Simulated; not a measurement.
# Se4Ga2, LDA: a self-consistent calculation at fixed positions

Program: an electronic-structure code (development build), plane waves with its own PAW datasets. The cell is a known structure type with other elements put in, at an estimated volume. It was generated, and needn't be a real material.

## Input

Lengths are in Å, energies in eV and positions fractional. Keys for the starting density, mixing and convergence are left out.

```yaml
crystal:
  lattice:
    - [0.0, 5.850207, 0.0]
    - [6.124435, 0.0, 0.0]
    - [3.062218, 2.925104, -4.956425]
  atoms:
    - { symbol: Se, position: [0.202, 0.121, 0.0] }
    - { symbol: Se, position: [0.798, 0.879, 0.0] }
    - { symbol: Se, position: [0.298, 0.621, 0.0] }
    - { symbol: Se, position: [0.702, 0.379, 0.0] }
    - { symbol: Ga, position: [0.25, 0.25, 0.5] }
    - { symbol: Ga, position: [0.75, 0.75, 0.5] }
kpoints:
  mp_grid: { grid: [4, 4, 4], shift: [0.0, 0.0, 0.5] }
magnetization:
  spin_polarized: false
scf:
  occupations: { method: cold, width: 0.2182 }
  lower_state_search: "off"
hamiltonian:
  pseudopotentials: { kind: paw }
  xc: lda
basis:
  ecutwfc: 420
```

## Result

- Free energy: -28944.9639 eV per cell, -4824.1606 eV per atom (its zero depends on the PAW datasets)
- Energy extrapolated to zero smearing: -28944.9450 eV per cell
- Valence electrons: 90
- k-points at the start of the run: 17
- Spin: not polarised

Electrons near each atom are the smooth valence density's integral over a sphere (radii in Å: Se 1.40, Ga 1.40). The spheres may overlap, only waves up to 11 Å⁻¹ are summed, and the values aren't ionic charges.

| Atom | Electrons |
|---|---|
| Se 1 | 14.70 |
| Se 2 | 14.70 |
| Se 3 | 14.70 |
| Se 4 | 14.70 |
| Ga 5 | 11.60 |
| Ga 6 | 11.60 |

Long-wave Fourier components of the smooth valence density, as its integral over the cell times exp(-iG·r), in electrons:

| h k l | d, Å | Re | Im |
|---|---|---|---|
| 0 0 1 | 4.956 | 32.6 | 0.00 |
| 1 -1 0 | 4.230 | 32.0 | 0.00 |
| 1 1 1 | 4.230 | 32.0 | 0.00 |
| 1 1 2 | 3.218 | -8.99 | 0.00 |
| 1 -1 -1 | 3.218 | -8.99 | 0.00 |
| 1 1 0 | 3.218 | -8.99 | 0.00 |
| 1 -1 1 | 3.218 | -8.99 | 0.00 |
| 0 2 1 | 3.062 | 20.6 | 0.00 |
| 2 0 1 | 2.925 | -17.2 | 0.00 |
| 1 2 2 | 2.617 | -37.5 | 0.00 |
| 1 -2 0 | 2.617 | 37.5 | 0.00 |
| 1 -2 -1 | 2.617 | 37.5 | 0.00 |
| 1 2 1 | 2.617 | -37.5 | 0.00 |
| 0 2 2 | 2.605 | -14.7 | 0.00 |

This state isn't known to be the ground state.
